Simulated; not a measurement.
# Se2MnTeO6, a composed functional: a self-consistent calculation at fixed positions

Program: an electronic-structure code (development build), plane waves with its own PAW datasets. The cell is a known structure type with other elements put in, at an estimated volume. It was generated, and needn't be a real material.

## Input

Lengths are in Å, energies in eV and positions fractional. Keys for the starting density, mixing and convergence are left out.

```yaml
crystal:
  lattice:
    - [0.0, 3.85359723, 3.85359723]
    - [3.85359723, 0.0, 3.85359723]
    - [3.85359723, 3.85359723, 0.0]
  atoms:
    - { symbol: Se, position: [0.25, 0.25, 0.25], spin: 0.6 }
    - { symbol: Se, position: [0.75, 0.75, 0.75], spin: 0.6 }
    - { symbol: Mn, position: [0.0, 0.0, 0.0], spin: 0.43 }
    - { symbol: Te, position: [0.5, 0.5, 0.5], spin: 0.6 }
    - { symbol: O, position: [0.73535, 0.26465, 0.26465], spin: 0.6 }
    - { symbol: O, position: [0.26465, 0.73535, 0.26465], spin: 0.6 }
    - { symbol: O, position: [0.26465, 0.73535, 0.73535], spin: 0.6 }
    - { symbol: O, position: [0.73535, 0.26465, 0.73535], spin: 0.6 }
    - { symbol: O, position: [0.26465, 0.26465, 0.73535], spin: 0.6 }
    - { symbol: O, position: [0.73535, 0.73535, 0.26465], spin: 0.6 }
kpoints:
  mp_grid: { grid: [4, 4, 4], shift: [0.0, 0.0, 0.0] }
magnetization:
  spin_polarized: true
scf:
  occupations: { method: gaussian, width: 0.0152 }
  lower_state_search: "off"
hamiltonian:
  pseudopotentials: { kind: paw }
  xc:
    exchange: { pbe: { weight: 1.0, kappa: 0.927, mu: 0.2462 } }
    correlation: { lda: 1.0 }
basis:
  ecutwfc: 420
```

## Result

- Free energy: -25497.3020 eV per cell, -2549.7302 eV per atom (its zero depends on the PAW datasets)
- Valence electrons: 99
- Spin: collinear
- Total spin moment of the cell: about 3.8 μB

Electrons near each atom are the smooth valence density's integral over a sphere (radii in Å: Se 1.40, Mn 1.40, Te 1.40, O 0.95). The spheres may overlap, only waves up to 11 Å⁻¹ are summed, and the values aren't ionic charges. The spin moments are the program's own, from other spheres that don't overlap.

| Atom | Electrons | Spin moment, μB |
|---|---|---|
| Se 1 | 14.51 | -0.14 |
| Se 2 | 14.51 | -0.14 |
| Mn 3 | 14.51 | 3.60 |
| Te 4 | 16.55 | 0.02 |
| O 5 | 5.83 | 0.00 |
| O 6 | 5.83 | 0.00 |
| O 7 | 5.83 | 0.00 |
| O 8 | 5.83 | 0.00 |
| O 9 | 5.83 | 0.00 |
| O 10 | 5.83 | 0.00 |

Long-wave Fourier components of the smooth valence density, as its integral over the cell times exp(-iG·r), in electrons:

| h k l | d, Å | Re | Im |
|---|---|---|---|
| 0 1 0 | 4.450 | -2.50 | 0.00 |
| 1 0 0 | 4.450 | -2.50 | 0.00 |
| 1 1 1 | 4.450 | -2.50 | 0.00 |
| 0 0 1 | 4.450 | -2.50 | 0.00 |
| 1 1 0 | 3.854 | 8.20 | 0.00 |
| 0 1 1 | 3.854 | 8.20 | 0.00 |
| 1 0 1 | 3.854 | 8.20 | 0.00 |
| 1 2 1 | 2.725 | 30.1 | 0.00 |
| 2 1 1 | 2.725 | 30.1 | 0.00 |
| 0 1 -1 | 2.725 | 30.1 | 0.00 |
| 1 0 -1 | 2.725 | 30.1 | 0.00 |
| 1 -1 0 | 2.725 | 30.1 | 0.00 |
| 1 1 2 | 2.725 | 30.1 | 0.00 |
| 1 2 0 | 2.324 | 2.06 | 0.00 |

This state isn't known to be the ground state.
